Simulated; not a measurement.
# MnO2H, PBEsol: a self-consistent calculation at fixed positions

Program: an electronic-structure code (development build), plane waves with its own PAW datasets. The cell is a crystal's, with a point defect. It was generated, and needn't be a real material.

## Input

Lengths are in Å, energies in eV and positions fractional. Keys for the starting density, mixing and convergence are left out.

```yaml
crystal:
  lattice:
    - [1.612501, 2.822615, -0.006995]
    - [-1.608742, 2.820445, 0.006614]
    - [-0.018759, -0.000303, 4.490773]
  atoms:
    - { symbol: Mn, position: [0.998401, 0.006885, 0.99944] }
    - { symbol: O, position: [0.32974, 0.334061, 0.230631] }
    - { symbol: O, position: [0.66262, 0.664922, 0.773582] }
    - { symbol: H, position: [0.328145, 0.338346, 0.442827] }
kpoints:
  mp_grid: { grid: [6, 6, 4], shift: [0.0, 0.0, 0.5] }
magnetization:
  spin_polarized: false
scf:
  occupations: { method: fermi_dirac }
  lower_state_search: "off"
hamiltonian:
  pseudopotentials: { kind: paw }
  xc: pbesol
basis:
  ecutwfc: 420
```

## Result

- Free energy: -5004.1821 eV per cell, -1251.0455 eV per atom (its zero depends on the PAW datasets)
- Energy extrapolated to zero smearing: -5004.0546 eV per cell
- Valence electrons: 28
- k-points at the start of the run: 72
- Spin: not polarised

Electrons near each atom are the smooth valence density's integral over a sphere (radii in Å: Mn 1.40, O 0.95, H 0.66). The spheres may overlap, only waves up to 11 Å⁻¹ are summed, and the values aren't ionic charges.

| Atom | Electrons |
|---|---|
| Mn 1 | 14.37 |
| O 2 | 5.80 |
| O 3 | 5.48 |
| H 4 | 1.06 |

Long-wave Fourier components of the smooth valence density, as its integral over the cell times exp(-iG·r), in electrons:

| h k l | d, Å | Re | Im |
|---|---|---|---|
| 0 0 1 | 4.491 | 13.1 | -0.22 |
| 1 1 0 | 2.821 | 5.48 | -0.05 |
| 1 0 0 | 2.799 | 5.40 | -0.40 |
| 0 1 0 | 2.796 | 5.31 | -0.83 |
| 1 1 -1 | 2.389 | 2.02 | -1.03 |
| 1 1 1 | 2.389 | 14.9 | -0.38 |
| 1 0 -1 | 2.383 | 14.9 | 0.48 |
| 0 1 1 | 2.381 | 2.08 | 0.14 |
| 1 0 1 | 2.368 | 2.04 | 0.47 |
| 0 1 -1 | 2.366 | 14.7 | -0.13 |
| 0 0 2 | 2.245 | 1.96 | 0.48 |
| 1 0 -2 | 1.758 | 9.65 | 0.21 |
| 1 1 -2 | 1.757 | 7.75 | -0.02 |
| 0 1 2 | 1.757 | 7.84 | -0.45 |

This state isn't known to be the ground state.
